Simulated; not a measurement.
# Cr6Os2, LDA: a self-consistent calculation at fixed positions

Program: an electronic-structure code (development build), plane waves with its own PAW datasets. The cell is disordered. It was generated, and needn't be a real material.

## Input

Lengths are in Å, energies in eV and positions fractional. Keys for the starting density, mixing and convergence are left out.

```yaml
crystal:
  lattice:
    - [5.552397, -1.440198, 0.034992]
    - [-0.246231, 4.632778, -0.362161]
    - [0.364497, -0.57716, 4.532887]
  atoms:
    - { symbol: Cr, position: [0.511903, 0.661326, 0.235102] }
    - { symbol: Cr, position: [0.856323, 0.050441, 0.060165] }
    - { symbol: Cr, position: [0.437355, 0.158142, 0.355121] }
    - { symbol: Cr, position: [0.492992, 0.874652, 0.767679] }
    - { symbol: Cr, position: [0.271702, 0.262066, 0.865574] }
    - { symbol: Cr, position: [0.099989, 0.395085, 0.464719] }
    - { symbol: Os, position: [0.744081, 0.417102, 0.820404] }
    - { symbol: Os, position: [0.119544, 0.722575, 0.094842] }
kpoints:
  mp_grid: { grid: [4, 4, 4], shift: [0.5, 0.0, 0.5] }
magnetization:
  spin_polarized: false
scf:
  occupations: { method: gaussian, width: 0.0467 }
  lower_state_search: "off"
hamiltonian:
  pseudopotentials: { kind: paw }
  xc: lda
basis:
  ecutwfc: 420
```

## Result

- Free energy: -42168.8347 eV per cell, -5271.1043 eV per atom (its zero depends on the PAW datasets)
- Energy extrapolated to zero smearing: -42168.8283 eV per cell
- Valence electrons: 116
- k-points at the start of the run: 32
- Spin: not polarised

Electrons near each atom are the smooth valence density's integral over a sphere (radii in Å: Cr 1.40, Os 1.40). The spheres may overlap, only waves up to 11 Å⁻¹ are summed, and the values aren't ionic charges.

| Atom | Electrons |
|---|---|
| Cr 1 | 14.07 |
| Cr 2 | 13.85 |
| Cr 3 | 13.84 |
| Cr 4 | 13.88 |
| Cr 5 | 13.96 |
| Cr 6 | 13.75 |
| Os 7 | 15.07 |
| Os 8 | 15.15 |

Long-wave Fourier components of the smooth valence density, as its integral over the cell times exp(-iG·r), in electrons:

| h k l | d, Å | Re | Im |
|---|---|---|---|
| 1 0 0 | 5.460 | -10.7 | -9.83 |
| 0 0 1 | 4.478 | 17.8 | -3.09 |
| 0 1 0 | 4.363 | -3.30 | -7.81 |
| 1 -1 0 | 4.014 | -6.41 | 8.66 |
| 1 0 1 | 3.562 | 0.61 | 5.37 |
| 0 1 -1 | 3.454 | -2.15 | 10.7 |
| 1 0 -1 | 3.371 | 12.3 | 9.79 |
| 1 -1 1 | 3.357 | 9.12 | -6.97 |
| 1 1 0 | 3.014 | -10.7 | -3.12 |
| 0 1 1 | 2.875 | 15.8 | 7.35 |
| 2 0 0 | 2.730 | 8.21 | -0.38 |
| 1 -1 -1 | 2.721 | 1.22 | 2.76 |
| 2 -1 0 | 2.685 | -4.78 | 0.64 |
| 1 1 -1 | 2.618 | 6.32 | 13.6 |

This state isn't known to be the ground state.
